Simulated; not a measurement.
# Hg2In2, PBEsol: a self-consistent calculation at fixed positions

Program: an electronic-structure code (development build), plane waves with its own PAW datasets. The cell is strained, with displaced atoms. It was generated, and needn't be a real material.

## Input

Lengths are in Å, energies in eV and positions fractional. Keys for the starting density, mixing and convergence are left out.

```yaml
crystal:
  lattice:
    - [5.252023, 3.05046, 0.012132]
    - [-1.776882, 3.095853, 0.00499]
    - [0.017453, -2.046806, 4.276792]
  atoms:
    - { symbol: Hg, position: [0.978046, 0.068665, 0.067173] }
    - { symbol: Hg, position: [0.451148, 0.478504, 0.949547] }
    - { symbol: In, position: [0.300564, 0.676913, 0.421278] }
    - { symbol: In, position: [0.759063, 0.286014, 0.525724] }
kpoints:
  mp_grid: { grid: [3, 6, 4], shift: [0.0, 0.0, 0.0] }
magnetization:
  spin_polarized: false
scf:
  occupations: { method: fermi_dirac }
  lower_state_search: "off"
hamiltonian:
  pseudopotentials: { kind: paw }
  xc: pbesol
basis:
  ecutwfc: 420
```

## Result

- Free energy: -38386.0431 eV per cell, -9596.5108 eV per atom (its zero depends on the PAW datasets)
- Energy extrapolated to zero smearing: -38386.0187 eV per cell
- Valence electrons: 66
- k-points at the start of the run: 38
- Spin: not polarised

Electrons near each atom are the smooth valence density's integral over a sphere (radii in Å: Hg 1.40, In 1.40). The spheres may overlap, only waves up to 11 Å⁻¹ are summed, and the values aren't ionic charges.

| Atom | Electrons |
|---|---|
| Hg 1 | 18.69 |
| Hg 2 | 18.75 |
| In 3 | 11.66 |
| In 4 | 11.48 |

Long-wave Fourier components of the smooth valence density, as its integral over the cell times exp(-iG·r), in electrons:

| h k l | d, Å | Re | Im |
|---|---|---|---|
| 1 0 0 | 5.916 | -2.15 | -2.35 |
| 0 0 1 | 4.281 | 11.1 | -4.56 |
| 1 0 -1 | 3.915 | 5.29 | 5.28 |
| 0 1 0 | 3.298 | -6.55 | -8.07 |
| 0 1 -1 | 3.291 | 0.46 | 2.28 |
| 1 0 1 | 3.146 | -1.16 | -11.2 |
| 1 1 -1 | 2.996 | 10.2 | 6.69 |
| 1 -1 0 | 2.987 | 9.98 | 12.9 |
| 2 0 0 | 2.958 | 8.56 | 15.7 |
| 1 1 0 | 2.785 | 35.5 | 0.63 |
| 1 -1 1 | 2.770 | 35.4 | 5.26 |
| 2 0 -1 | 2.741 | 29.6 | 4.85 |
| 2 1 -1 | 2.308 | 3.09 | -2.65 |
| 2 -1 0 | 2.298 | 4.51 | -1.28 |

This state isn't known to be the ground state.
